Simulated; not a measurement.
# Mg2Bi2Ca, PBE: a self-consistent calculation at fixed positions

Program: an electronic-structure code (development build), plane waves with its own PAW datasets. The cell is disordered. It was generated, and needn't be a real material.

## Input

Lengths are in Å, energies in eV and positions fractional. Keys for the starting density, mixing and convergence are left out.

```yaml
crystal:
  lattice:
    - [5.713357, 0.576867, 0.006364]
    - [0.47948, 4.618485, -0.521576]
    - [0.840601, -0.7196, 5.841839]
  atoms:
    - { symbol: Mg, position: [0.851387, 0.635256, 0.443483] }
    - { symbol: Mg, position: [0.111757, 0.979845, 0.758104] }
    - { symbol: Bi, position: [0.266045, 0.509581, 0.023451] }
    - { symbol: Bi, position: [0.7355, 0.709575, 0.972609] }
    - { symbol: Ca, position: [0.459192, 0.240429, 0.441686] }
kpoints:
  mp_grid: { grid: [3, 4, 3], shift: [0.0, 0.0, 0.0] }
magnetization:
  spin_polarized: false
scf:
  occupations: { method: fermi_dirac }
  lower_state_search: "off"
hamiltonian:
  pseudopotentials: { kind: paw }
  xc: pbe
basis:
  ecutwfc: 420
```

## Result

- Free energy: -30457.4862 eV per cell, -6091.4972 eV per atom (its zero depends on the PAW datasets)
- Energy extrapolated to zero smearing: -30457.4395 eV per cell
- Valence electrons: 60
- k-points at the start of the run: 19
- Spin: not polarised

Electrons near each atom are the smooth valence density's integral over a sphere (radii in Å: Mg 1.40, Bi 1.40, Ca 1.40). The spheres may overlap, only waves up to 11 Å⁻¹ are summed, and the values aren't ionic charges.

| Atom | Electrons |
|---|---|
| Mg 1 | 8.87 |
| Mg 2 | 8.88 |
| Bi 3 | 12.96 |
| Bi 4 | 12.92 |
| Ca 5 | 8.42 |

Long-wave Fourier components of the smooth valence density, as its integral over the cell times exp(-iG·r), in electrons:

| h k l | d, Å | Re | Im |
|---|---|---|---|
| 0 0 1 | 5.711 | 8.99 | 3.12 |
| 1 0 0 | 5.532 | 1.78 | -0.68 |
| 0 1 0 | 4.434 | -10.4 | 11.2 |
| 1 0 1 | 4.390 | 3.66 | 2.26 |
| 0 1 -1 | 4.018 | -4.78 | 0.55 |
| 1 1 0 | 3.945 | -11.2 | 8.06 |
| 1 0 -1 | 3.657 | -3.49 | -11.0 |
| 1 1 -1 | 3.395 | -5.59 | -7.07 |
| 0 1 1 | 3.145 | -8.12 | 18.2 |
| 1 -1 1 | 3.124 | 8.38 | 23.6 |
| 1 -1 0 | 3.119 | 16.0 | -11.0 |
| 1 1 1 | 3.115 | 9.62 | 8.19 |
| 0 0 2 | 2.856 | 16.3 | 9.11 |
| 2 0 0 | 2.766 | -10.5 | 2.50 |

This state isn't known to be the ground state.
